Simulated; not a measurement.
# LiCuO2, a composed functional +U: a self-consistent calculation at fixed positions

Program: an electronic-structure code (development build), plane waves with its own PAW datasets. The cell is a crystal's, with a point defect. It was generated, and needn't be a real material.

## Input

Lengths are in Å, energies in eV and positions fractional. Keys for the starting density, mixing and convergence are left out.

```yaml
crystal:
  lattice:
    - [0.055858, 2.863551, 0.02401]
    - [3.602198, 0.07137, 0.002523]
    - [1.825791, 1.428101, -4.785221]
  atoms:
    - { symbol: Li, position: [0.297921, 0.784701, 0.442563] }
    - { symbol: Cu, position: [0.991852, 0.496111, 0.996385] }
    - { symbol: O, position: [0.359949, 0.363148, 0.2791] }
    - { symbol: O, position: [0.635046, 0.639103, 0.709969] }
kpoints:
  mp_grid: { grid: [6, 5, 4], shift: [0.0, 0.5, 0.5] }
magnetization:
  spin_polarized: false
scf:
  occupations: { method: fermi_dirac }
  lower_state_search: "off"
hamiltonian:
  pseudopotentials: { kind: paw }
  xc: { exchange: { slater: 0.53, pbe: 0.47 }, correlation: lyp }
  hubbard:
    projectors: all-electron-ortho-atomic
    sites: [{ species: Cu, l: d, u: 2.24, j: 0.41 }]
basis:
  ecutwfc: 420
```

## Result

- Free energy: -7886.9267 eV per cell, -1971.7317 eV per atom (its zero depends on the PAW datasets)
- Energy extrapolated to zero smearing: -7886.9083 eV per cell
- Valence electrons: 34
- k-points at the start of the run: 60
- Spin: not polarised

Electrons near each atom are the smooth valence density's integral over a sphere (radii in Å: Li 1.40, Cu 1.40, O 0.95). The spheres may overlap, only waves up to 11 Å⁻¹ are summed, and the values aren't ionic charges.

| Atom | Electrons |
|---|---|
| Li 1 | 3.79 |
| Cu 2 | 18.84 |
| O 3 | 5.50 |
| O 4 | 5.50 |

Eigenvalues of the Hubbard occupation matrices (for one spin):

- Cu 2 3d: 0.69 0.98 0.99 0.99 1.00

Long-wave Fourier components of the smooth valence density, as its integral over the cell times exp(-iG·r), in electrons:

| h k l | d, Å | Re | Im |
|---|---|---|---|
| 0 0 1 | 4.798 | 12.2 | -0.46 |
| 0 1 0 | 3.372 | -20.8 | 1.57 |
| 0 1 1 | 3.370 | -20.5 | -2.78 |
| 1 0 0 | 2.755 | 7.83 | -1.08 |
| 1 0 1 | 2.730 | 8.63 | 2.54 |
| 0 0 2 | 2.399 | 7.41 | 1.18 |
| 0 1 -1 | 2.392 | -7.29 | -1.70 |
| 0 1 2 | 2.390 | -6.98 | 0.99 |
| 1 1 1 | 2.284 | -7.10 | -0.66 |
| 1 -1 0 | 2.199 | -7.13 | -0.04 |
| 1 0 -1 | 2.151 | 18.8 | 1.47 |
| 1 0 2 | 2.115 | 18.3 | 0.23 |
| 1 1 0 | 2.074 | -11.3 | -1.66 |
| 1 1 2 | 2.051 | -11.7 | -1.23 |

This state isn't known to be the ground state.
